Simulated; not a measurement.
# Au4B4, r2SCAN with spin-orbit coupling: a self-consistent calculation at fixed positions

Program: an electronic-structure code (development build), plane waves with its own PAW datasets. The cell is a known structure type with other elements put in, at an estimated volume. It was generated, and needn't be a real material.

## Input

Lengths are in Å, energies in eV and positions fractional. Keys for the starting density, mixing and convergence are left out.

```yaml
crystal:
  lattice:
    - [4.483478, 0.0, 0.0]
    - [0.0, 4.483478, 0.0]
    - [0.0, 0.0, 4.483478]
  atoms:
    - { symbol: Au, position: [0.14, 0.14, 0.14] }
    - { symbol: Au, position: [0.36, 0.86, 0.64] }
    - { symbol: Au, position: [0.64, 0.36, 0.86] }
    - { symbol: Au, position: [0.86, 0.64, 0.36] }
    - { symbol: B, position: [0.84, 0.84, 0.84] }
    - { symbol: B, position: [0.66, 0.16, 0.34] }
    - { symbol: B, position: [0.34, 0.66, 0.16] }
    - { symbol: B, position: [0.16, 0.34, 0.66] }
kpoints:
  mp_grid: { grid: [4, 4, 4], shift: [0.5, 0.5, 0.5] }
magnetization:
  noncollinear: true
  spin_orbit: true
scf:
  occupations: { method: fermi_dirac }
hamiltonian:
  pseudopotentials: { kind: paw_fr }
  xc: r2scan
basis:
  ecutwfc: 500
```

## Result

- Free energy: -53169.0353 eV per cell, -6646.1294 eV per atom (its zero depends on the PAW datasets)
- Energy extrapolated to zero smearing: -53168.9924 eV per cell
- Valence electrons: 88
- k-points at the start of the run: 4
- Spin: spinor wavefunctions, with every site's spin moment under 0.01 μB

Electrons near each atom are the smooth valence density's integral over a sphere (radii in Å: Au 1.40, B 1.15). The spheres may overlap, only waves up to 11 Å⁻¹ are summed, and the values aren't ionic charges.

| Atom | Electrons |
|---|---|
| Au 1 | 18.31 |
| Au 2 | 18.31 |
| Au 3 | 18.31 |
| Au 4 | 18.31 |
| B 5 | 2.65 |
| B 6 | 2.65 |
| B 7 | 2.65 |
| B 8 | 2.65 |

Long-wave Fourier components of the smooth valence density, as its integral over the cell times exp(-iG·r), in electrons:

| h k l | d, Å | Re | Im |
|---|---|---|---|
| 0 1 1 | 3.170 | 0.00 | -21.4 |
| 0 1 -1 | 3.170 | 0.00 | -21.4 |
| 1 0 1 | 3.170 | 0.00 | -21.4 |
| 1 0 -1 | 3.170 | 0.00 | 21.4 |
| 1 1 0 | 3.170 | 0.00 | -21.4 |
| 1 -1 0 | 3.170 | 0.00 | -21.4 |
| 1 1 1 | 2.588 | 11.0 | 16.1 |
| 1 1 -1 | 2.588 | 11.0 | -16.1 |
| 1 -1 1 | 2.588 | 11.0 | -16.1 |
| 1 -1 -1 | 2.588 | 11.0 | 16.1 |
| 0 0 2 | 2.242 | -7.39 | 0.00 |
| 0 2 0 | 2.242 | -7.39 | 0.00 |
| 2 0 0 | 2.242 | -7.39 | 0.00 |
| 0 1 2 | 2.005 | 0.00 | -16.9 |

This state isn't known to be the ground state.
